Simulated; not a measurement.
# BeSeAg2Mg2Sb2, r2SCAN: a self-consistent calculation at fixed positions

Program: an electronic-structure code (development build), plane waves with its own PAW datasets. The cell is a stack of two films. It was generated, and needn't be a real material.

## Input

Lengths are in Å, energies in eV and positions fractional. Keys for the starting density, mixing and convergence are left out.

```yaml
crystal:
  lattice:
    - [4.288665, 0.01756, -0.005349]
    - [2.15954, 3.703587, -0.003332]
    - [-0.016157, -0.002293, 12.954808]
  atoms:
    - { symbol: Be, position: [0.897223, 0.476554, 0.054869] }
    - { symbol: Se, position: [0.238538, 0.813271, 0.100276] }
    - { symbol: Ag, position: [0.695688, 0.621396, 0.52297] }
    - { symbol: Ag, position: [0.0875, 0.939679, 0.926274] }
    - { symbol: Mg, position: [0.730719, 0.654287, 0.22204] }
    - { symbol: Mg, position: [0.020733, 0.006523, 0.628517] }
    - { symbol: Sb, position: [0.370576, 0.312508, 0.430942] }
    - { symbol: Sb, position: [0.733657, 0.631832, 0.823211] }
kpoints:
  mp_grid: { grid: [5, 5, 2], shift: [0.0, 0.0, 0.5] }
magnetization:
  spin_polarized: false
scf:
  occupations: { method: gaussian, width: 0.0603 }
  lower_state_search: "off"
hamiltonian:
  pseudopotentials: { kind: paw }
  xc: r2scan
basis:
  ecutwfc: 500
```

## Result

- Free energy: -37628.3686 eV per cell, -4703.5461 eV per atom (its zero depends on the PAW datasets)
- Energy extrapolated to zero smearing: -37628.3651 eV per cell
- Valence electrons: 106
- k-points at the start of the run: 25
- Spin: not polarised

Electrons near each atom are the smooth valence density's integral over a sphere (radii in Å: Be 1.31, Se 1.40, Ag 1.40, Mg 1.40, Sb 1.40). The spheres may overlap, only waves up to 11 Å⁻¹ are summed, and the values aren't ionic charges.

| Atom | Electrons |
|---|---|
| Be 1 | 1.56 |
| Se 2 | 15.21 |
| Ag 3 | 18.21 |
| Ag 4 | 18.23 |
| Mg 5 | 8.87 |
| Mg 6 | 8.68 |
| Sb 7 | 13.05 |
| Sb 8 | 13.02 |

Long-wave Fourier components of the smooth valence density, as its integral over the cell times exp(-iG·r), in electrons:

| h k l | d, Å | Re | Im |
|---|---|---|---|
| 0 0 1 | 12.955 | 0.85 | 5.51 |
| 0 0 2 | 6.477 | 24.2 | 2.58 |
| 0 0 3 | 4.318 | -27.0 | 7.54 |
| 1 1 0 | 3.722 | 10.0 | -24.8 |
| 1 0 0 | 3.696 | 7.40 | 3.70 |
| 0 1 0 | 3.695 | -0.84 | 30.4 |
| 1 1 -1 | 3.580 | 14.4 | -10.2 |
| 1 1 1 | 3.575 | 28.6 | 0.75 |
| 1 0 -1 | 3.556 | 26.6 | -28.0 |
| 0 1 -1 | 3.553 | 20.7 | 9.90 |
| 0 1 1 | 3.553 | 17.9 | 23.9 |
| 1 0 1 | 3.552 | 7.50 | -3.67 |
| 0 0 4 | 3.239 | -7.69 | 3.81 |
| 1 1 -2 | 3.231 | 21.1 | 11.0 |

This state isn't known to be the ground state.
